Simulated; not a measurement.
# KNi, a composed functional: a self-consistent calculation at fixed positions

Program: an electronic-structure code (development build), plane waves with its own PAW datasets. The cell is a known structure type with other elements put in, at an estimated volume. It was generated, and needn't be a real material.

## Input

Lengths are in Å, energies in eV and positions fractional. Keys for the starting density, mixing and convergence are left out.

```yaml
crystal:
  lattice:
    - [0.0, 2.902662, 2.902662]
    - [2.902662, 0.0, 2.902662]
    - [2.902662, 2.902662, 0.0]
  atoms:
    - { symbol: K, position: [0.0, 0.0, 0.0] }
    - { symbol: Ni, position: [0.5, 0.5, 0.5], spin: 2.0 }
kpoints:
  mp_grid: { grid: [5, 5, 5], shift: [0, 0, 0] }
magnetization:
  spin_polarized: true
scf:
  occupations: { method: fermi_dirac }
hamiltonian:
  pseudopotentials: { kind: paw }
  xc:
    exchange: pbe
    correlation: pbe
    exx: { coeff: 0.162, omega: 0.138 }
basis:
  ecutwfc: 420
```

## Result

- Free energy: -7374.1946 eV per cell, -3687.0973 eV per atom (its zero depends on the PAW datasets)
- Energy extrapolated to zero smearing: -7374.1943 eV per cell
- Valence electrons: 27
- k-points at the start of the run: 10
- Spin: collinear
- Total spin moment of the cell: about 1.0 μB

Electrons near each atom are the smooth valence density's integral over a sphere (radii in Å: K 1.40, Ni 1.38). The spheres may overlap, only waves up to 11 Å⁻¹ are summed, and the values aren't ionic charges. The spin moments are the program's own, from other spheres that don't overlap.

| Atom | Electrons | Spin moment, μB |
|---|---|---|
| K 1 | 7.93 | 0.00 |
| Ni 2 | 17.16 | 1.03 |

Long-wave Fourier components of the smooth valence density, as its integral over the cell times exp(-iG·r), in electrons:

| h k l | d, Å | Re | Im |
|---|---|---|---|
| 0 0 1 | 3.352 | -8.80 | 0.00 |
| 0 1 0 | 3.352 | -8.80 | 0.00 |
| 1 0 0 | 3.352 | -8.80 | 0.00 |
| 1 1 1 | 3.352 | -8.80 | 0.00 |
| 0 1 1 | 2.903 | 18.2 | 0.00 |
| 1 0 1 | 2.903 | 18.4 | 0.00 |
| 1 1 0 | 2.903 | 18.2 | 0.00 |
| 0 1 -1 | 2.053 | 13.9 | 0.00 |
| 1 0 -1 | 2.053 | 13.8 | 0.00 |
| 1 1 2 | 2.053 | 13.9 | 0.00 |
| 1 -1 0 | 2.053 | 13.9 | 0.00 |
| 1 2 1 | 2.053 | 13.8 | 0.00 |
| 2 1 1 | 2.053 | 13.9 | 0.00 |
| 0 1 2 | 1.750 | -7.08 | 0.00 |

This state isn't known to be the ground state.
